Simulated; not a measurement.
# I2Na2O4As4, r2SCAN: a self-consistent calculation at fixed positions

Program: an electronic-structure code (development build), plane waves with its own PAW datasets. The cell is a known structure type with other elements put in, at an estimated volume. It was generated, and needn't be a real material.

## Input

Lengths are in Å, energies in eV and positions fractional. Keys for the starting density, mixing and convergence are left out.

```yaml
crystal:
  lattice:
    - [3.736024, 3.921944, 0.0]
    - [3.736024, -3.921944, 0.0]
    - [0.0, 0.0, -7.92671]
  atoms:
    - { symbol: I, position: [0.53831, 0.46169, 0.75] }
    - { symbol: I, position: [0.46169, 0.53831, 0.25] }
    - { symbol: Na, position: [0.0, 0.0, 0.0] }
    - { symbol: Na, position: [0.0, 0.0, 0.5] }
    - { symbol: O, position: [0.6881, 0.3119, 0.9388] }
    - { symbol: O, position: [0.3119, 0.6881, 0.4388] }
    - { symbol: O, position: [0.3119, 0.6881, 0.0612] }
    - { symbol: O, position: [0.6881, 0.3119, 0.5612] }
    - { symbol: As, position: [0.248, 0.1736, 0.75] }
    - { symbol: As, position: [0.752, 0.8264, 0.25] }
    - { symbol: As, position: [0.1736, 0.248, 0.25] }
    - { symbol: As, position: [0.8264, 0.752, 0.75] }
kpoints:
  mp_grid: { grid: [4, 4, 3], shift: [0.0, 0.0, 0.0] }
magnetization:
  spin_polarized: false
scf:
  occupations: { method: fermi_dirac }
  lower_state_search: "off"
hamiltonian:
  pseudopotentials: { kind: paw }
  xc: r2scan
basis:
  ecutwfc: 500
```

## Result

- Free energy: -39742.2081 eV per cell, -3311.8507 eV per atom (its zero depends on the PAW datasets)
- Energy extrapolated to zero smearing: -39742.0459 eV per cell
- Valence electrons: 136
- k-points at the start of the run: 14
- Spin: not polarised

Electrons near each atom are the smooth valence density's integral over a sphere (radii in Å: I 1.40, Na 1.40, O 0.95, As 1.40). The spheres may overlap, only waves up to 11 Å⁻¹ are summed, and the values aren't ionic charges.

| Atom | Electrons |
|---|---|
| I 1 | 15.97 |
| I 2 | 15.97 |
| Na 3 | 8.63 |
| Na 4 | 8.63 |
| O 5 | 5.63 |
| O 6 | 5.63 |
| O 7 | 5.63 |
| O 8 | 5.63 |
| As 9 | 14.31 |
| As 10 | 14.31 |
| As 11 | 14.31 |
| As 12 | 14.31 |

Long-wave Fourier components of the smooth valence density, as its integral over the cell times exp(-iG·r), in electrons:

| h k l | d, Å | Re | Im |
|---|---|---|---|
| 0 1 0 | 5.410 | -7.13 | 0.00 |
| 1 0 0 | 5.410 | -7.13 | 0.00 |
| 0 1 1 | 4.469 | 10.9 | 0.00 |
| 0 1 -1 | 4.469 | -10.9 | 0.00 |
| 1 0 1 | 4.469 | -10.9 | 0.00 |
| 1 0 -1 | 4.469 | 10.9 | 0.00 |
| 0 0 2 | 3.963 | -40.8 | 0.00 |
| 1 -1 0 | 3.922 | 62.6 | 0.00 |
| 1 1 0 | 3.736 | 17.1 | 0.00 |
| 1 -1 1 | 3.515 | 35.2 | 0.00 |
| 1 -1 -1 | 3.515 | -35.2 | 0.00 |
| 0 1 2 | 3.197 | 18.9 | 0.00 |
| 0 1 -2 | 3.197 | 18.9 | 0.00 |
| 1 0 2 | 3.197 | 18.9 | 0.00 |

This state isn't known to be the ground state.
